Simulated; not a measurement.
# Rh3Ta, r2SCAN: a self-consistent calculation at fixed positions

Program: an electronic-structure code (development build), plane waves with its own PAW datasets. The cell is a known structure type with other elements put in, at an estimated volume. It was generated, and needn't be a real material.

## Input

Lengths are in Å, energies in eV and positions fractional. Keys for the starting density, mixing and convergence are left out.

```yaml
crystal:
  lattice:
    - [0.0, 3.783289, 0.0]
    - [3.783289, 0.0, 0.0]
    - [1.891644, 1.891644, -3.889572]
  atoms:
    - { symbol: Rh, position: [0.75, 0.25, 0.5] }
    - { symbol: Rh, position: [0.25, 0.75, 0.5] }
    - { symbol: Ta, position: [0.0, 0.0, 0.0] }
    - { symbol: Rh, position: [0.5, 0.5, 0.0] }
kpoints:
  mp_grid: { grid: [5, 5, 5], shift: [0.0, 0.0, 0.5] }
magnetization:
  spin_polarized: false
scf:
  occupations: { method: cold, width: 0.0539 }
  lower_state_search: "off"
hamiltonian:
  pseudopotentials: { kind: paw }
  xc: r2scan
basis:
  ecutwfc: 500
```

## Result

- Free energy: -29191.9863 eV per cell, -7297.9966 eV per atom (its zero depends on the PAW datasets)
- Energy extrapolated to zero smearing: -29191.9853 eV per cell
- Valence electrons: 64
- k-points at the start of the run: 18
- Spin: not polarised

Electrons near each atom are the smooth valence density's integral over a sphere (radii in Å: Rh 1.40, Ta 1.40). The spheres may overlap, only waves up to 11 Å⁻¹ are summed, and the values aren't ionic charges.

| Atom | Electrons |
|---|---|
| Rh 1 | 16.65 |
| Rh 2 | 16.65 |
| Ta 3 | 11.43 |
| Rh 4 | 16.63 |

Long-wave Fourier components of the smooth valence density, as the integral over the cell of the density times exp(-iG·r), in electrons:

| h k l | d, Å | Re | Im |
|---|---|---|---|
| 0 0 1 | 3.890 | -4.43 | 0.00 |
| 0 1 0 | 3.402 | -4.28 | 0.00 |
| 0 1 1 | 3.402 | -4.28 | 0.00 |
| 1 0 0 | 3.402 | -4.28 | 0.00 |
| 1 0 1 | 3.402 | -4.28 | 0.00 |
| 1 1 1 | 2.675 | -3.96 | 0.00 |
| 1 -1 0 | 2.675 | -3.96 | 0.00 |
| 1 1 0 | 2.204 | 27.1 | 0.00 |
| 1 1 2 | 2.204 | 27.1 | 0.00 |
| 1 -1 1 | 2.204 | 27.1 | 0.00 |
| 1 -1 -1 | 2.204 | 27.1 | 0.00 |
| 0 1 2 | 2.139 | -3.48 | 0.00 |
| 0 1 -1 | 2.139 | -3.48 | 0.00 |
| 1 0 2 | 2.139 | -3.48 | 0.00 |

This state isn't known to be the ground state.
